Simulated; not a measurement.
# VO2, PBE: a self-consistent calculation at fixed positions

Program: an electronic-structure code (development build), plane waves with its own PAW datasets. The cell is a known structure type with other elements put in, then strained and with its atoms displaced. It was generated, and needn't be a real material.

## Input

Lengths are in Å, energies in eV and positions fractional. Keys for the starting density, mixing and convergence are left out.

```yaml
crystal:
  lattice:
    - [-0.005614, 2.250611, 2.240815]
    - [2.20566, 0.009362, 2.225839]
    - [2.232331, 2.262306, -0.017309]
  atoms:
    - { symbol: V, position: [0.005337, 0.990656, 0.011916] }
    - { symbol: O, position: [0.260875, 0.251574, 0.246477] }
    - { symbol: O, position: [0.756805, 0.75193, 0.759625] }
kpoints:
  mp_grid: { grid: [7, 7, 7], shift: [0.0, 0.5, 0.0] }
magnetization:
  spin_polarized: false
scf:
  occupations: { method: fermi_dirac, width: 0.0767 }
  lower_state_search: "off"
hamiltonian:
  pseudopotentials: { kind: paw }
  xc: pbe
basis:
  ecutwfc: 420
```

## Result

- Free energy: -4047.4024 eV per cell, -1349.1341 eV per atom (its zero depends on the PAW datasets)
- Energy extrapolated to zero smearing: -4047.3699 eV per cell
- Valence electrons: 25
- k-points at the start of the run: 172
- Spin: not polarised

Electrons near each atom are the smooth valence density's integral over a sphere (radii in Å: V 1.40, O 0.95). The spheres may overlap, only waves up to 11 Å⁻¹ are summed, and the values aren't ionic charges.

| Atom | Electrons |
|---|---|
| V 1 | 14.00 |
| O 2 | 5.91 |
| O 3 | 5.90 |

Long-wave Fourier components of the smooth valence density, as its integral over the cell times exp(-iG·r), in electrons:

| h k l | d, Å | Re | Im |
|---|---|---|---|
| 0 0 1 | 2.606 | 7.75 | -0.56 |
| 1 0 0 | 2.588 | 7.28 | -0.24 |
| 1 1 1 | 2.579 | 7.12 | -0.35 |
| 0 1 0 | 2.565 | 7.33 | 0.43 |
| 1 0 1 | 2.252 | -0.65 | -0.17 |
| 1 1 0 | 2.242 | -0.61 | 0.64 |
| 0 1 1 | 2.222 | -0.61 | 0.11 |
| 1 0 -1 | 1.589 | 8.30 | 0.02 |
| 0 1 -1 | 1.589 | 8.27 | 0.58 |
| 1 1 2 | 1.589 | 8.24 | -0.95 |
| 2 1 1 | 1.588 | 8.22 | -0.93 |
| 1 -1 0 | 1.574 | 8.12 | -0.55 |
| 1 2 1 | 1.567 | 8.05 | -0.36 |
| 1 0 2 | 1.361 | 2.77 | -0.53 |

This state isn't known to be the ground state.
